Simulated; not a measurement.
# NaScSe2, a composed functional: a self-consistent calculation at fixed positions

Program: an electronic-structure code (development build), plane waves with its own PAW datasets. The cell is strained, with displaced atoms. It was generated, and needn't be a real material.

## Input

Lengths are in Å, energies in eV and positions fractional. Keys for the starting density, mixing and convergence are left out.

```yaml
crystal:
  lattice:
    - [1.944259, 3.378241, 0.002403]
    - [-1.961878, 3.388413, -0.005716]
    - [0.020173, -2.258918, 6.876052]
  atoms:
    - { symbol: Na, position: [0.027436, 0.97117, 0.003018] }
    - { symbol: Sc, position: [0.51644, 0.510251, 0.507713] }
    - { symbol: Se, position: [0.227282, 0.241344, 0.716844] }
    - { symbol: Se, position: [0.759017, 0.777798, 0.286726] }
kpoints:
  mp_grid: { grid: [5, 5, 3], shift: [0.0, 0.5, 0.0] }
magnetization:
  spin_polarized: false
scf:
  occupations: { method: gaussian, width: 0.1143 }
  lower_state_search: "off"
hamiltonian:
  pseudopotentials: { kind: paw }
  xc: { exchange: r2scan, correlation: pbe }
basis:
  ecutwfc: 500
```

## Result

- Free energy: -14592.1022 eV per cell, -3648.0256 eV per atom (its zero depends on the PAW datasets)
- Energy extrapolated to zero smearing: -14592.1022 eV per cell
- Valence electrons: 52
- k-points at the start of the run: 38
- Spin: not polarised

Electrons near each atom are the smooth valence density's integral over a sphere (radii in Å: Na 1.40, Sc 1.40, Se 1.40). The spheres may overlap, only waves up to 11 Å⁻¹ are summed, and the values aren't ionic charges.

| Atom | Electrons |
|---|---|
| Na 1 | 8.22 |
| Sc 2 | 9.48 |
| Se 3 | 15.23 |
| Se 4 | 15.20 |

Long-wave Fourier components of the smooth valence density, as its integral over the cell times exp(-iG·r), in electrons:

| h k l | d, Å | Re | Im |
|---|---|---|---|
| 0 0 1 | 6.875 | -7.72 | 0.36 |
| 0 0 2 | 3.438 | -7.68 | -0.45 |
| 0 1 0 | 3.343 | 2.74 | 1.52 |
| 1 1 -1 | 3.339 | 0.33 | 1.01 |
| 1 0 0 | 3.333 | 2.43 | -0.39 |
| 0 1 -1 | 3.225 | -9.51 | 2.38 |
| 1 1 0 | 3.214 | -9.06 | -0.67 |
| 1 0 -1 | 3.205 | -9.38 | -2.66 |
| 1 1 -2 | 2.830 | 32.9 | -0.01 |
| 1 0 1 | 2.828 | 32.2 | -1.49 |
| 0 1 1 | 2.828 | 32.1 | -1.03 |
| 0 1 -2 | 2.624 | 6.96 | 0.95 |
| 1 1 1 | 2.615 | 9.23 | 0.89 |
| 1 0 -2 | 2.608 | 7.30 | -0.36 |

This state isn't known to be the ground state.
